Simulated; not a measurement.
# MgCe, PBE with spin-orbit coupling: a self-consistent calculation at fixed positions

Program: an electronic-structure code (development build), plane waves with its own PAW datasets. The cell is a known structure type with other elements put in, then strained and with its atoms displaced. It was generated, and needn't be a real material.

## Input

Lengths are in Å, energies in eV and positions fractional. Keys for the starting density, mixing and convergence are left out.

```yaml
crystal:
  lattice:
    - [3.472348, -0.028341, -0.073692]
    - [-0.028341, 3.597151, 0.038717]
    - [-0.073692, 0.038717, 3.627368]
  atoms:
    - { symbol: Mg, position: [0.000261, 0.98873, 0.99556] }
    - { symbol: Ce, position: [0.506392, 0.500496, 0.489497], spin: 1, spin_axis: [-0.02031, 0.01067, 0.99974] }
kpoints:
  mp_grid: { grid: [5, 5, 5], shift: [0.5, 0.0, 0.5] }
magnetization:
  noncollinear: true
  spin_orbit: true
scf:
  occupations: { method: fermi_dirac }
hamiltonian:
  pseudopotentials: { kind: paw_fr }
  xc: pbe
basis:
  ecutwfc: 420
```

## Result

- Free energy: -8504.8815 eV per cell, -4252.4408 eV per atom (its zero depends on the PAW datasets)
- Energy extrapolated to zero smearing: -8504.8007 eV per cell
- Valence electrons: 22
- k-points at the start of the run: 125
- Spin: spinor wavefunctions, with every site's spin moment under 0.01 μB

Electrons near each atom are the smooth valence density's integral over a sphere (radii in Å: Mg 1.40, Ce 1.40). The spheres may overlap, only waves up to 11 Å⁻¹ are summed, and the values aren't ionic charges.

| Atom | Electrons |
|---|---|
| Mg 1 | 9.22 |
| Ce 2 | 9.51 |

Long-wave Fourier components of the smooth valence density, as its integral over the cell times exp(-iG·r), in electrons:

| h k l | d, Å | Re | Im |
|---|---|---|---|
| 0 0 1 | 3.624 | 1.72 | -0.18 |
| 0 1 0 | 3.596 | 1.72 | 0.57 |
| 1 0 0 | 3.470 | 1.93 | 0.22 |
| 0 1 1 | 2.580 | 9.89 | 0.86 |
| 1 0 -1 | 2.560 | 9.81 | -0.54 |
| 0 1 -1 | 2.526 | 9.69 | 0.06 |
| 1 -1 0 | 2.516 | 9.63 | -0.59 |
| 1 1 0 | 2.478 | 9.47 | 0.31 |
| 1 0 1 | 2.456 | 9.39 | 0.24 |
| 1 -1 -1 | 2.112 | 3.93 | -0.39 |
| 1 1 -1 | 2.060 | 4.05 | 0.43 |
| 1 1 1 | 2.031 | 4.08 | 0.52 |
| 1 -1 1 | 2.025 | 4.11 | -0.30 |
| 0 0 2 | 1.812 | 6.29 | 0.42 |

This state isn't known to be the ground state. An open f shell has many self-consistent states, and a run often ends in a higher one.
